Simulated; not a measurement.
# O6W2, LDA +U with spin-orbit coupling: a self-consistent calculation at fixed positions

Program: an electronic-structure code (development build), plane waves with its own PAW datasets. The cell matches entry 1521534 of the Crystallography Open Database, at 1.000 times its volume per atom.

## Input

Lengths are in Å, energies in eV and positions fractional. Keys for the starting density, mixing and convergence are left out.

```yaml
crystal:
  lattice:
    - [5.558, 0.0, 0.0]
    - [0.0, 5.558, 0.0]
    - [0.0, 0.0, 3.745]
  atoms:
    - { symbol: O, position: [0.25, 0.25, 0.478] }
    - { symbol: O, position: [0.75, 0.75, 0.522] }
    - { symbol: W, position: [0.25, 0.25, 0.9271], spin: 1, spin_axis: [0.0, 0.0, 1.0] }
    - { symbol: W, position: [0.75, 0.75, 0.0729], spin: 1, spin_axis: [0.0, 0.0, 1.0] }
    - { symbol: O, position: [0.0, 0.0, 0.0] }
    - { symbol: O, position: [0.5, 0.0, 0.0] }
    - { symbol: O, position: [0.5, 0.5, 0.0] }
    - { symbol: O, position: [0.0, 0.5, 0.0] }
kpoints:
  mp_grid: { grid: [3, 3, 5], shift: [0.5, 0.5, 0.5] }
magnetization:
  noncollinear: true
  spin_orbit: true
scf:
  occupations: { method: fermi_dirac }
hamiltonian:
  pseudopotentials: { kind: paw_fr }
  xc: lda
  hubbard:
    projectors: all-electron-ortho-atomic
    sites: [{ species: W, l: d, u_eff: 1.81 }]
basis:
  ecutwfc: 420
```

## Result

- Free energy: -23635.1355 eV per cell, -2954.3919 eV per atom (its zero depends on the PAW datasets)
- Energy extrapolated to zero smearing: -23635.1352 eV per cell
- Valence electrons: 64
- k-points at the start of the run: 9
- Spin: spinor wavefunctions, with every site's spin moment under 0.01 μB

Electrons near each atom are the smooth valence density's integral over a sphere (radii in Å: O 0.95, W 1.40). The spheres may overlap, only waves up to 11 Å⁻¹ are summed, and the values aren't ionic charges.

| Atom | Electrons |
|---|---|
| O 1 | 5.90 |
| O 2 | 5.90 |
| W 3 | 13.46 |
| W 4 | 13.46 |
| O 5 | 5.67 |
| O 6 | 5.67 |
| O 7 | 5.67 |
| O 8 | 5.67 |

Eigenvalues of the Hubbard occupation matrices (spin and orbital together):

- W 3 5d: 0.34 0.34 0.35 0.35 0.37 0.37 0.39 0.39 0.40 0.40
- W 4 5d: 0.34 0.34 0.35 0.35 0.37 0.37 0.39 0.39 0.40 0.40

Long-wave Fourier components of the smooth valence density, as its integral over the cell times exp(-iG·r), in electrons:

| h k l | d, Å | Re | Im |
|---|---|---|---|
| 1 1 0 | 3.930 | -28.0 | 0.00 |
| 1 -1 0 | 3.930 | 28.0 | 0.00 |
| 0 0 1 | 3.745 | 25.6 | 0.00 |
| 0 1 1 | 3.106 | 5.31 | 0.00 |
| 0 1 -1 | 3.106 | -5.31 | 0.00 |
| 1 0 1 | 3.106 | 5.31 | 0.00 |
| 1 0 -1 | 3.106 | -5.31 | 0.00 |
| 0 2 0 | 2.779 | -4.51 | 0.00 |
| 2 0 0 | 2.779 | -4.51 | 0.00 |
| 1 1 1 | 2.711 | -3.03 | 0.00 |
| 1 1 -1 | 2.711 | -3.03 | 0.00 |
| 1 -1 1 | 2.711 | 3.03 | 0.00 |
| 1 -1 -1 | 2.711 | 3.03 | 0.00 |
| 0 2 1 | 2.232 | 12.0 | 0.00 |

This state isn't known to be the ground state.
